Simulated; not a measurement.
# BaF6Cr, r2SCAN with spin-orbit coupling: a self-consistent calculation at fixed positions

Program: an electronic-structure code (development build), plane waves with its own PAW datasets. The cell is strained, with displaced atoms. It was generated, and needn't be a real material.

## Input

Lengths are in Å, energies in eV and positions fractional. Keys for the starting density, mixing and convergence are left out.

```yaml
crystal:
  lattice:
    - [3.64823, 1.906388, 2.479784]
    - [-3.657128, 2.029939, 2.383626]
    - [0.102549, -3.930393, 2.426428]
  atoms:
    - { symbol: Ba, position: [0.497886, 0.500502, 0.507509] }
    - { symbol: F, position: [0.244287, 0.883253, 0.240414] }
    - { symbol: F, position: [0.254249, 0.265964, 0.896649] }
    - { symbol: F, position: [0.892182, 0.267712, 0.266313] }
    - { symbol: F, position: [0.739618, 0.101226, 0.742874] }
    - { symbol: F, position: [0.116869, 0.748685, 0.758848] }
    - { symbol: F, position: [0.745978, 0.725478, 0.107826] }
    - { symbol: Cr, position: [0.005218, 0.991698, 0.001543] }
kpoints:
  mp_grid: { grid: [4, 4, 4], shift: [0.0, 0.5, 0.0] }
magnetization:
  noncollinear: true
  spin_orbit: true
scf:
  occupations: { method: fermi_dirac, width: 0.064 }
hamiltonian:
  pseudopotentials: { kind: paw_fr }
  xc: r2scan
basis:
  ecutwfc: 500
```

## Result

- Free energy: -14198.3357 eV per cell, -1774.7920 eV per atom (its zero depends on the PAW datasets)
- Energy extrapolated to zero smearing: -14198.2384 eV per cell
- Valence electrons: 66
- k-points at the start of the run: 32
- Spin: spinor wavefunctions, with every site's spin moment under 0.01 μB

Electrons near each atom are the smooth valence density's integral over a sphere (radii in Å: Ba 1.40, F 0.96, Cr 1.40). The spheres may overlap, only waves up to 11 Å⁻¹ are summed, and the values aren't ionic charges.

| Atom | Electrons |
|---|---|
| Ba 1 | 7.35 |
| F 2 | 6.79 |
| F 3 | 6.80 |
| F 4 | 6.75 |
| F 5 | 6.74 |
| F 6 | 6.82 |
| F 7 | 6.79 |
| Cr 8 | 16.10 |

Long-wave Fourier components of the smooth valence density, as its integral over the cell times exp(-iG·r), in electrons:

| h k l | d, Å | Re | Im |
|---|---|---|---|
| 1 0 0 | 4.737 | 14.4 | -0.67 |
| 0 1 0 | 4.720 | 12.7 | 1.02 |
| 0 0 1 | 4.578 | 15.1 | 0.05 |
| 1 -1 0 | 3.650 | 10.6 | -1.26 |
| 0 1 -1 | 3.513 | 10.3 | 0.79 |
| 1 0 -1 | 3.411 | 10.5 | -0.45 |
| 1 0 1 | 3.185 | 15.8 | -2.60 |
| 1 1 0 | 3.103 | 15.5 | 0.07 |
| 0 1 1 | 3.099 | 14.7 | 2.49 |
| 1 -1 1 | 2.917 | 13.0 | -1.98 |
| 1 -1 -1 | 2.795 | 15.2 | -2.17 |
| 1 1 -1 | 2.735 | 14.9 | 0.18 |
| 1 1 1 | 2.429 | -17.8 | 0.16 |
| 2 0 0 | 2.369 | -7.61 | -1.49 |

A later search on this cell and these settings reached a state 189 meV per atom lower, so the state above isn't the ground state.
